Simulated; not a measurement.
# Cd2O2Cl, PBE: a self-consistent calculation at fixed positions

Program: an electronic-structure code (development build), plane waves with its own PAW datasets. The cell is a known structure type with other elements put in, at an estimated volume. It was generated, and needn't be a real material.

## Input

Lengths are in Å, energies in eV and positions fractional. Keys for the starting density, mixing and convergence are left out.

```yaml
crystal:
  lattice:
    - [0.0, 3.763435, 0.0]
    - [3.763435, 0.0, 0.0]
    - [1.881718, 1.881718, -6.25635]
  atoms:
    - { symbol: Cd, position: [0.15, 0.15, 0.7] }
    - { symbol: Cd, position: [0.85, 0.85, 0.3] }
    - { symbol: O, position: [0.75, 0.25, 0.5] }
    - { symbol: O, position: [0.25, 0.75, 0.5] }
    - { symbol: Cl, position: [0.5, 0.5, 0.0] }
kpoints:
  mp_grid: { grid: [5, 5, 3], shift: [0.0, 0.0, 0.5] }
magnetization:
  spin_polarized: false
scf:
  occupations: { method: fermi_dirac }
  lower_state_search: "off"
hamiltonian:
  pseudopotentials: { kind: paw }
  xc: pbe
basis:
  ecutwfc: 420
```

## Result

- Free energy: -18721.1052 eV per cell, -3744.2210 eV per atom (its zero depends on the PAW datasets)
- Energy extrapolated to zero smearing: -18721.0521 eV per cell
- Valence electrons: 59
- k-points at the start of the run: 24
- Spin: not polarised

Electrons near each atom are the smooth valence density's integral over a sphere (radii in Å: Cd 1.40, O 0.95, Cl 1.28). The spheres may overlap, only waves up to 11 Å⁻¹ are summed, and the values aren't ionic charges.

| Atom | Electrons |
|---|---|
| Cd 1 | 18.61 |
| Cd 2 | 18.61 |
| O 3 | 5.50 |
| O 4 | 5.50 |
| Cl 5 | 6.12 |

Long-wave Fourier components of the smooth valence density, as its integral over the cell times exp(-iG·r), in electrons:

| h k l | d, Å | Re | Im |
|---|---|---|---|
| 0 0 1 | 6.256 | -16.5 | 0.00 |
| 0 1 1 | 3.604 | 13.1 | 0.00 |
| 1 0 1 | 3.604 | 13.1 | 0.00 |
| 0 1 0 | 3.604 | 13.1 | 0.00 |
| 1 0 0 | 3.604 | 13.1 | 0.00 |
| 0 0 2 | 3.128 | -9.50 | 0.00 |
| 0 1 2 | 2.794 | -27.5 | 0.00 |
| 0 1 -1 | 2.794 | -27.5 | 0.00 |
| 1 0 2 | 2.794 | -27.5 | 0.00 |
| 1 0 -1 | 2.794 | -27.5 | 0.00 |
| 1 1 1 | 2.661 | 19.4 | 0.00 |
| 1 -1 0 | 2.661 | 19.4 | 0.00 |
| 1 1 0 | 2.449 | 2.85 | 0.00 |
| 1 -1 1 | 2.449 | 2.85 | 0.00 |

This state isn't known to be the ground state.
